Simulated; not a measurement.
# S8I5K, a composed functional: a self-consistent calculation at fixed positions

Program: an electronic-structure code (development build), plane waves with its own PAW datasets. The cell is a known structure type with other elements put in, at an estimated volume, with no exact symmetry. It was generated, and needn't be a real material.

## Input

Lengths are in Å, energies in eV and positions fractional. Keys for the starting density, mixing and convergence are left out.

```yaml
crystal:
  lattice:
    - [0.0471269, 4.01965986, 0.04461413]
    - [10.44183663, -1.88816344, 0.01821806]
    - [2.5792125, -0.07706587, -9.7022341]
  atoms:
    - { symbol: S, position: [0.003485, 0.13705, 0.176139] }
    - { symbol: S, position: [0.904798, 0.825645, 0.864162] }
    - { symbol: S, position: [0.214608, 0.48828, 0.809944] }
    - { symbol: S, position: [0.723683, 0.528524, 0.138117] }
    - { symbol: I, position: [0.044921, 0.999239, 0.994531] }
    - { symbol: I, position: [0.284203, 0.691448, 0.968091] }
    - { symbol: I, position: [0.642349, 0.287196, 0.039443] }
    - { symbol: I, position: [0.304239, 0.594563, 0.351763] }
    - { symbol: I, position: [0.669963, 0.394364, 0.675613] }
    - { symbol: S, position: [0.6657, 0.161779, 0.832541] }
    - { symbol: S, position: [0.421097, 0.849774, 0.143356] }
    - { symbol: S, position: [0.170603, 0.345337, 0.504341] }
    - { symbol: S, position: [0.780741, 0.670594, 0.504935] }
    - { symbol: K, position: [0.471906, 0.966161, 0.529741] }
kpoints:
  mp_grid: { grid: [5, 2, 2], shift: [0.0, 0.5, 0.0] }
magnetization:
  spin_polarized: false
scf:
  occupations: { method: fermi_dirac }
  lower_state_search: "off"
hamiltonian:
  pseudopotentials: { kind: paw }
  xc: { exchange: { b88: 0.47, rpbe: 0.53 }, correlation: vwn5 }
basis:
  ecutwfc: 420
```

## Result

- Free energy: -46877.2291 eV per cell, -3348.3735 eV per atom (its zero depends on the PAW datasets)
- Energy extrapolated to zero smearing: -46877.0693 eV per cell
- Valence electrons: 142
- k-points at the start of the run: 10
- Spin: not polarised

Electrons near each atom are the smooth valence density's integral over a sphere (radii in Å: S 1.32, I 1.40, K 1.40). The spheres may overlap, only waves up to 11 Å⁻¹ are summed, and the values aren't ionic charges.

| Atom | Electrons |
|---|---|
| S 1 | 5.24 |
| S 2 | 5.47 |
| S 3 | 5.14 |
| S 4 | 5.10 |
| I 5 | 15.08 |
| I 6 | 15.09 |
| I 7 | 15.02 |
| I 8 | 14.93 |
| I 9 | 14.95 |
| S 10 | 5.27 |
| S 11 | 5.24 |
| S 12 | 5.17 |
| S 13 | 5.15 |
| K 14 | 7.77 |

Long-wave Fourier components of the smooth valence density, as its integral over the cell times exp(-iG·r), in electrons:

| h k l | d, Å | Re | Im |
|---|---|---|---|
| 0 1 0 | 10.121 | -15.9 | 1.65 |
| 0 0 1 | 9.710 | 29.2 | 3.65 |
| 0 1 1 | 8.109 | 28.8 | -2.28 |
| 0 1 -1 | 6.259 | 8.58 | 0.15 |
| 0 2 0 | 5.061 | 3.67 | -0.52 |
| 0 2 1 | 5.042 | -34.8 | -3.88 |
| 0 1 2 | 4.887 | -5.90 | 3.77 |
| 0 0 2 | 4.855 | 30.3 | -2.15 |
| 0 2 -1 | 4.084 | 5.69 | -4.01 |
| 0 2 2 | 4.054 | 17.2 | -1.35 |
| 0 1 -2 | 4.000 | 37.1 | 9.28 |
| 1 0 0 | 3.963 | -10.1 | -3.72 |
| 1 -1 0 | 3.920 | -13.1 | -2.45 |
| 1 -1 -1 | 3.728 | -16.2 | -6.66 |

This state isn't known to be the ground state.
